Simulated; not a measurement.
# CdAuSc, PBEsol: a self-consistent calculation at fixed positions

Program: an electronic-structure code (development build), plane waves with its own PAW datasets. The cell is a known structure type with other elements put in, then strained and with its atoms displaced. It was generated, and needn't be a real material.

## Input

Lengths are in Å, energies in eV and positions fractional. Keys for the starting density, mixing and convergence are left out.

```yaml
crystal:
  lattice:
    - [-0.018866, 3.186809, 3.182293]
    - [3.194742, 0.010971, 3.152456]
    - [3.130601, 3.092832, 0.075111]
  atoms:
    - { symbol: Cd, position: [0.963321, 0.03756, 0.009432] }
    - { symbol: Au, position: [0.747236, 0.820746, 0.688947] }
    - { symbol: Sc, position: [0.50959, 0.499223, 0.524388] }
kpoints:
  mp_grid: { grid: [5, 5, 5], shift: [0.0, 0.5, 0.0] }
magnetization:
  spin_polarized: false
scf:
  occupations: { method: fermi_dirac }
  lower_state_search: "off"
hamiltonian:
  pseudopotentials: { kind: paw }
  xc: pbesol
basis:
  ecutwfc: 420
```

## Result

- Free energy: -23303.0964 eV per cell, -7767.6988 eV per atom (its zero depends on the PAW datasets)
- Energy extrapolated to zero smearing: -23303.0467 eV per cell
- Valence electrons: 50
- k-points at the start of the run: 63
- Spin: not polarised

Electrons near each atom are the smooth valence density's integral over a sphere (radii in Å: Cd 1.40, Au 1.40, Sc 1.40). The spheres may overlap, only waves up to 11 Å⁻¹ are summed, and the values aren't ionic charges.

| Atom | Electrons |
|---|---|
| Cd 1 | 19.06 |
| Au 2 | 18.20 |
| Sc 3 | 9.64 |

Long-wave Fourier components of the smooth valence density, as its integral over the cell times exp(-iG·r), in electrons:

| h k l | d, Å | Re | Im |
|---|---|---|---|
| 1 0 0 | 3.687 | 7.20 | 17.5 |
| 1 1 1 | 3.658 | 7.37 | -13.0 |
| 0 1 0 | 3.639 | 13.2 | 8.63 |
| 0 0 1 | 3.542 | 2.75 | 12.5 |
| 0 1 1 | 3.171 | 7.59 | -4.26 |
| 1 0 1 | 3.132 | 8.80 | -3.76 |
| 1 1 0 | 3.128 | 9.26 | 4.59 |
| 1 -1 0 | 2.259 | 21.7 | 8.20 |
| 2 1 1 | 2.252 | 23.3 | 0.26 |
| 1 2 1 | 2.244 | 22.0 | -7.97 |
| 1 0 -1 | 2.210 | 22.2 | 0.47 |
| 1 1 2 | 2.199 | 22.2 | -0.22 |
| 0 1 -1 | 2.177 | 19.9 | -6.95 |
| 0 2 1 | 1.924 | 0.63 | -9.54 |

This state isn't known to be the ground state.
